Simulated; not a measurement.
# FeNiO2, a composed functional: a self-consistent calculation at fixed positions

Program: an electronic-structure code (development build), plane waves with its own PAW datasets. The cell is a known structure type with other elements put in, at an estimated volume. It was generated, and needn't be a real material.

## Input

Lengths are in Å, energies in eV and positions fractional. Keys for the starting density, mixing and convergence are left out.

```yaml
crystal:
  lattice:
    - [0.748861, -2.851437, 0.0]
    - [0.0, 1.524051, -2.523646]
    - [5.054303, 2.851437, 0.0]
  atoms:
    - { symbol: Fe, position: [0.0, 0.0, 0.0], spin: 4.0 }
    - { symbol: Ni, position: [0.5, 0.5, 0.5], spin: 2.0 }
    - { symbol: O, position: [0.1111, 0.8889, 0.3333] }
    - { symbol: O, position: [0.8889, 0.1111, 0.6667] }
kpoints:
  mp_grid: { grid: [7, 7, 3], shift: [0, 0, 0] }
magnetization:
  spin_polarized: true
scf:
  occupations: { method: fermi_dirac, width: 0.0728 }
hamiltonian:
  pseudopotentials: { kind: paw }
  xc:
    exchange: pbe
    correlation: pbe
    exx: { coeff: 0.488, omega: 0.231 }
basis:
  ecutwfc: 420
```

## Result

- Free energy: -11449.7860 eV per cell, -2862.4465 eV per atom (its zero depends on the PAW datasets)
- Energy extrapolated to zero smearing: -11449.7834 eV per cell
- Valence electrons: 46
- k-points at the start of the run: 44
- Spin: collinear
- Total spin moment of the cell: about 2.0 μB

Electrons near each atom are the smooth valence density's integral over a sphere (radii in Å: Fe 1.40, Ni 1.38, O 0.95). The spheres may overlap, only waves up to 11 Å⁻¹ are summed, and the values aren't ionic charges. The spin moments are the program's own, from other spheres that don't overlap.

| Atom | Electrons | Spin moment, μB |
|---|---|---|
| Fe 1 | 15.79 | 3.17 |
| Ni 2 | 18.52 | -1.63 |
| O 3 | 5.86 | 0.03 |
| O 4 | 5.86 | 0.03 |

Long-wave Fourier components of the smooth valence density, as its integral over the cell times exp(-iG·r), in electrons:

| h k l | d, Å | Re | Im |
|---|---|---|---|
| 0 0 1 | 5.548 | -7.81 | 0.00 |
| 0 0 2 | 2.774 | 19.3 | 0.00 |
| 0 1 0 | 2.524 | 3.95 | 0.00 |
| 1 0 0 | 2.524 | 3.95 | 0.00 |
| 1 -1 -1 | 2.524 | 3.92 | 0.00 |
| 0 1 1 | 2.441 | 23.4 | 0.00 |
| 1 0 -1 | 2.441 | 23.4 | 0.00 |
| 1 -1 0 | 2.441 | 23.4 | 0.00 |
| 0 1 -1 | 2.176 | 13.9 | 0.00 |
| 1 0 1 | 2.176 | 13.9 | 0.00 |
| 1 -1 -2 | 2.176 | 14.0 | 0.00 |
| 1 0 -2 | 2.026 | -7.86 | 0.00 |
| 1 -1 1 | 2.026 | -7.85 | 0.00 |
| 0 1 2 | 2.026 | -7.86 | 0.00 |

This state isn't known to be the ground state.
